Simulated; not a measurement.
# N2H8F2, PBE: a self-consistent calculation at fixed positions

Program: an electronic-structure code (development build), plane waves with its own PAW datasets. The cell matches entry 2107259 of the Crystallography Open Database, at 1.024 times its volume per atom.

## Input

Lengths are in Å, energies in eV and positions fractional. Keys for the starting density, mixing and convergence are left out.

```yaml
crystal:
  lattice:
    - [4.471941, 0.0, 0.0]
    - [-2.235971, 3.872816, 0.0]
    - [0.0, 0.0, 7.215995]
  atoms:
    - { symbol: "N", position: [0.3333, 0.6667, 0.3735] }
    - { symbol: "N", position: [0.6666, 0.3333, 0.8735] }
    - { symbol: H, position: [0.3333, 0.6667, 0.2308] }
    - { symbol: H, position: [0.6666, 0.3333, 0.7308] }
    - { symbol: H, position: [0.4583, 0.5417, 0.4214] }
    - { symbol: H, position: [0.9166, 0.4583, 0.9214] }
    - { symbol: H, position: [0.4583, 0.9166, 0.4214] }
    - { symbol: H, position: [0.5417, 0.4583, 0.9214] }
    - { symbol: H, position: [0.0834, 0.5417, 0.4214] }
    - { symbol: H, position: [0.5417, 0.0834, 0.9214] }
    - { symbol: F, position: [0.3333, 0.6667, 0.0] }
    - { symbol: F, position: [0.6666, 0.3333, 0.5] }
kpoints:
  mp_grid: { grid: [5, 5, 3], shift: [0.0, 0.0, 0.5] }
magnetization:
  spin_polarized: false
scf:
  occupations: { method: fermi_dirac }
  lower_state_search: "off"
hamiltonian:
  pseudopotentials: { kind: paw }
  xc: pbe
basis:
  ecutwfc: 420
```

## Result

- Free energy: -2517.1881 eV per cell, -209.7657 eV per atom (its zero depends on the PAW datasets)
- Energy extrapolated to zero smearing: -2517.1881 eV per cell
- Valence electrons: 32
- k-points at the start of the run: 24
- Spin: not polarised

Electrons near each atom are the smooth valence density's integral over a sphere (radii in Å: N 1.02, H 0.66, F 0.96). The spheres may overlap, only waves up to 11 Å⁻¹ are summed, and the values aren't ionic charges.

| Atom | Electrons |
|---|---|
| N 1 | 5.70 |
| N 2 | 5.70 |
| H 3 | 0.93 |
| H 4 | 0.93 |
| H 5 | 0.93 |
| H 6 | 0.93 |
| H 7 | 0.93 |
| H 8 | 0.93 |
| H 9 | 0.93 |
| H 10 | 0.93 |
| F 11 | 6.69 |
| F 12 | 6.69 |

Long-wave Fourier components of the smooth valence density, as its integral over the cell times exp(-iG·r), in electrons:

| h k l | d, Å | Re | Im |
|---|---|---|---|
| 0 1 0 | 3.873 | -12.3 | 0.00 |
| 1 0 0 | 3.873 | -12.3 | 0.00 |
| 1 -1 0 | 3.873 | -12.3 | 0.00 |
| 0 0 2 | 3.608 | 12.8 | 10.7 |
| 0 1 1 | 3.412 | 6.33 | 4.65 |
| 0 1 -1 | 3.412 | -6.33 | 4.65 |
| 1 0 1 | 3.412 | -6.33 | -4.65 |
| 1 0 -1 | 3.412 | 6.33 | -4.65 |
| 1 -1 1 | 3.412 | 6.33 | 4.65 |
| 1 -1 -1 | 3.412 | -6.33 | 4.65 |
| 0 1 2 | 2.640 | -5.13 | -3.92 |
| 0 1 -2 | 2.640 | -5.13 | 3.92 |
| 1 0 2 | 2.640 | -5.13 | -3.93 |
| 1 0 -2 | 2.640 | -5.13 | 3.92 |

This state isn't known to be the ground state.
